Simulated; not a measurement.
# SnBe2I6, HSE06: a self-consistent calculation at fixed positions

Program: an electronic-structure code (development build), plane waves with its own PAW datasets. The cell is a known structure type with other elements put in, then strained and with its atoms displaced. It was generated, and needn't be a real material.

## Input

Lengths are in Å, energies in eV and positions fractional. Keys for the starting density, mixing and convergence are left out.

```yaml
crystal:
  lattice:
    - [-0.01525, 5.81866, 5.535918]
    - [5.336124, 0.061682, 5.458985]
    - [5.221257, 5.626861, 0.176549]
  atoms:
    - { symbol: Sn, position: [0.003966, 0.992137, 0.997442] }
    - { symbol: Be, position: [0.245816, 0.256514, 0.254572] }
    - { symbol: Be, position: [0.749114, 0.749836, 0.752201] }
    - { symbol: I, position: [0.749969, 0.248161, 0.251388] }
    - { symbol: I, position: [0.246707, 0.747259, 0.250697] }
    - { symbol: I, position: [0.249934, 0.755682, 0.753278] }
    - { symbol: I, position: [0.751654, 0.242308, 0.761649] }
    - { symbol: I, position: [0.236008, 0.249518, 0.757119] }
    - { symbol: I, position: [0.752955, 0.755148, 0.243331] }
kpoints:
  mp_grid: { grid: [2, 2, 2], shift: [0, 0, 0] }
magnetization:
  spin_polarized: false
scf:
  occupations: { method: fermi_dirac }
hamiltonian:
  pseudopotentials: { kind: paw }
  xc: hse06
basis:
  ecutwfc: 420
```

## Result

The hybrid ran on the mesh above. Its free energy and density were then corrected to a 3×3×3 mesh, by adding the change that a PBE run showed between the two meshes.

- Free energy: -51312.9643 eV per cell, -5701.4405 eV per atom (its zero depends on the PAW datasets)
- Valence electrons: 120
- k-points at the start of the run: 8
- Spin: not polarised

Electrons near each atom are the smooth valence density's integral over a sphere (radii in Å: Sn 1.40, Be 1.31, I 1.40). The spheres may overlap, only waves up to 11 Å⁻¹ are summed, and the values aren't ionic charges.

| Atom | Electrons |
|---|---|
| Sn 1 | 12.44 |
| Be 2 | 0.81 |
| Be 3 | 0.80 |
| I 4 | 15.13 |
| I 5 | 15.08 |
| I 6 | 15.19 |
| I 7 | 15.09 |
| I 8 | 15.14 |
| I 9 | 15.15 |

Long-wave Fourier components of the smooth valence density, as its integral over the cell times exp(-iG·r), in electrons:

| h k l | d, Å | Re | Im |
|---|---|---|---|
| 1 0 0 | 6.398 | 14.1 | -0.22 |
| 1 1 1 | 6.381 | 14.8 | 0.45 |
| 0 1 0 | 6.293 | 13.6 | 0.56 |
| 0 0 1 | 6.115 | 14.3 | 0.12 |
| 1 0 1 | 5.686 | 38.1 | 1.42 |
| 1 1 0 | 5.404 | 37.6 | 0.46 |
| 0 1 1 | 5.285 | 37.3 | 0.97 |
| 2 1 1 | 4.011 | -13.7 | -1.93 |
| 1 -1 0 | 3.919 | -13.8 | 0.89 |
| 0 1 -1 | 3.830 | -13.4 | -1.02 |
| 1 1 2 | 3.825 | -13.5 | 2.86 |
| 1 2 1 | 3.816 | -13.6 | 2.41 |
| 1 0 -1 | 3.742 | -13.4 | -0.53 |
| 2 0 1 | 3.451 | 8.84 | -0.16 |

This state isn't known to be the ground state.
